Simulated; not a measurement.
# TbBi, a composed functional: a self-consistent calculation at fixed positions

Program: an electronic-structure code (development build), plane waves with its own PAW datasets. The cell matches entry 9008734 of the Crystallography Open Database, at 1.035 times its volume per atom.

## Input

Lengths are in Å, energies in eV and positions fractional. Keys for the starting density, mixing and convergence are left out.

```yaml
crystal:
  lattice:
    - [0.0, 3.17656511, 3.17656511]
    - [3.17656511, 0.0, 3.17656511]
    - [3.17656511, 3.17656511, 0.0]
  atoms:
    - { symbol: Tb, position: [0.0, 0.0, 0.0] }
    - { symbol: Bi, position: [0.5, 0.5, 0.5] }
kpoints:
  mp_grid: { grid: [5, 5, 5], shift: [0.0, 0.0, 0.0] }
magnetization:
  spin_polarized: false
scf:
  occupations: { method: cold, width: 0.0592 }
hamiltonian:
  pseudopotentials: { kind: paw }
  xc: { exchange: r2scan, correlation: pbe }
basis:
  ecutwfc: 500
```

## Result

- Free energy: -22361.4760 eV per cell, -11180.7380 eV per atom (its zero depends on the PAW datasets)
- Energy extrapolated to zero smearing: -22361.4759 eV per cell
- Valence electrons: 34
- k-points at the start of the run: 63 (the crystal's symmetry wasn't imposed)
- Spin: not polarised

Electrons near each atom are the smooth valence density's integral over a sphere (radii in Å: Tb 1.40, Bi 1.40). The spheres may overlap, only waves up to 11 Å⁻¹ are summed, and the values aren't ionic charges.

| Atom | Electrons |
|---|---|
| Tb 1 | 16.68 |
| Bi 2 | 13.10 |

Long-wave Fourier components of the smooth valence density, as its integral over the cell times exp(-iG·r), in electrons:

| h k l | d, Å | Re | Im |
|---|---|---|---|
| 0 0 1 | 3.668 | 3.51 | 0.00 |
| 0 1 0 | 3.668 | 3.51 | 0.00 |
| 1 0 0 | 3.668 | 3.51 | 0.00 |
| 1 1 1 | 3.668 | 3.51 | 0.00 |
| 0 1 1 | 3.177 | 20.4 | 0.00 |
| 1 0 1 | 3.177 | 20.4 | 0.00 |
| 1 1 0 | 3.177 | 20.4 | 0.00 |
| 0 1 -1 | 2.246 | 14.1 | 0.00 |
| 1 0 -1 | 2.246 | 14.1 | 0.00 |
| 1 1 2 | 2.246 | 14.1 | 0.00 |
| 1 2 1 | 2.246 | 14.1 | 0.00 |
| 1 -1 0 | 2.246 | 14.1 | 0.00 |
| 2 1 1 | 2.246 | 14.1 | 0.00 |
| 1 1 -1 | 1.915 | 3.35 | 0.00 |

This state isn't known to be the ground state.
